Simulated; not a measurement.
# Tm3SiMn3Ga2, PBE: a self-consistent calculation at fixed positions

Program: an electronic-structure code (development build), plane waves with its own PAW datasets. The cell is disordered. It was generated, and needn't be a real material.

## Input

Lengths are in Å, energies in eV and positions fractional. Keys for the starting density, mixing and convergence are left out.

```yaml
crystal:
  lattice:
    - [5.868026, 0.213785, -1.015679]
    - [0.813438, 5.154522, -0.04216]
    - [-0.619171, -0.659907, 6.035742]
  atoms:
    - { symbol: Tm, position: [0.774682, 0.158558, 0.602438] }
    - { symbol: Tm, position: [0.095796, 0.232687, 0.109252] }
    - { symbol: Tm, position: [0.272859, 0.293742, 0.671479] }
    - { symbol: Si, position: [0.220948, 0.717877, 0.184695] }
    - { symbol: Mn, position: [0.575507, 0.473319, 0.092696] }
    - { symbol: Mn, position: [0.941714, 0.670522, 0.393008] }
    - { symbol: Mn, position: [0.532659, 0.69094, 0.568915] }
    - { symbol: Ga, position: [0.938314, 0.66504, 0.823548] }
    - { symbol: Ga, position: [0.301751, 0.820145, 0.858221] }
  symmetry: { detect: false, time_reversal: true }
kpoints:
  mp_grid: { grid: [3, 4, 3], shift: [0.0, 0.5, 0.0] }
magnetization:
  spin_polarized: true
scf:
  occupations: { method: fermi_dirac, width: 0.0319 }
  lower_state_search: "off"
hamiltonian:
  pseudopotentials: { kind: paw }
  xc: pbe
basis:
  ecutwfc: 420
```

## Result

- Free energy: -58629.8005 eV per cell, -6514.4223 eV per atom (its zero depends on the PAW datasets)
- Energy extrapolated to zero smearing: -58629.7508 eV per cell
- Valence electrons: 144
- k-points at the start of the run: 18
- Spin: collinear
- Total spin moment of the cell: about 4.8 μB

Electrons near each atom are the smooth valence density's integral over a sphere (radii in Å: Tm 1.40, Si 1.40, Mn 1.40, Ga 1.40). The spheres may overlap, only waves up to 11 Å⁻¹ are summed, and the values aren't ionic charges. The spin moments are the program's own, from other spheres that don't overlap.

| Atom | Electrons | Spin moment, μB |
|---|---|---|
| Tm 1 | 20.99 | 1.26 |
| Tm 2 | 21.08 | -1.33 |
| Tm 3 | 21.10 | 1.31 |
| Si 4 | 3.77 | 0.00 |
| Mn 5 | 14.21 | 3.35 |
| Mn 6 | 14.32 | -2.92 |
| Mn 7 | 14.33 | 3.00 |
| Ga 8 | 12.43 | -0.01 |
| Ga 9 | 12.53 | -0.02 |

Long-wave Fourier components of the smooth valence density, as its integral over the cell times exp(-iG·r), in electrons:

| h k l | d, Å | Re | Im |
|---|---|---|---|
| 0 0 1 | 5.852 | -7.97 | 24.0 |
| 1 0 0 | 5.658 | 11.9 | -7.30 |
| 0 1 0 | 5.105 | -17.8 | -11.1 |
| 1 0 -1 | 4.710 | 0.67 | -10.2 |
| 1 1 0 | 4.139 | -3.33 | -9.25 |
| 0 1 -1 | 4.017 | -5.42 | -10.6 |
| 1 1 -1 | 3.874 | 16.9 | -19.0 |
| 0 1 1 | 3.697 | -4.72 | 4.52 |
| 1 0 1 | 3.632 | 11.1 | -29.1 |
| 1 -1 0 | 3.517 | 16.2 | 7.32 |
| 1 -1 -1 | 3.158 | 11.6 | -1.71 |
| 1 1 1 | 3.036 | -7.44 | -20.4 |
| 0 0 2 | 2.926 | 3.63 | -35.0 |
| 1 0 -2 | 2.920 | -8.55 | -0.48 |

This state isn't known to be the ground state. An open f shell has many self-consistent states, and a run often ends in a higher one.
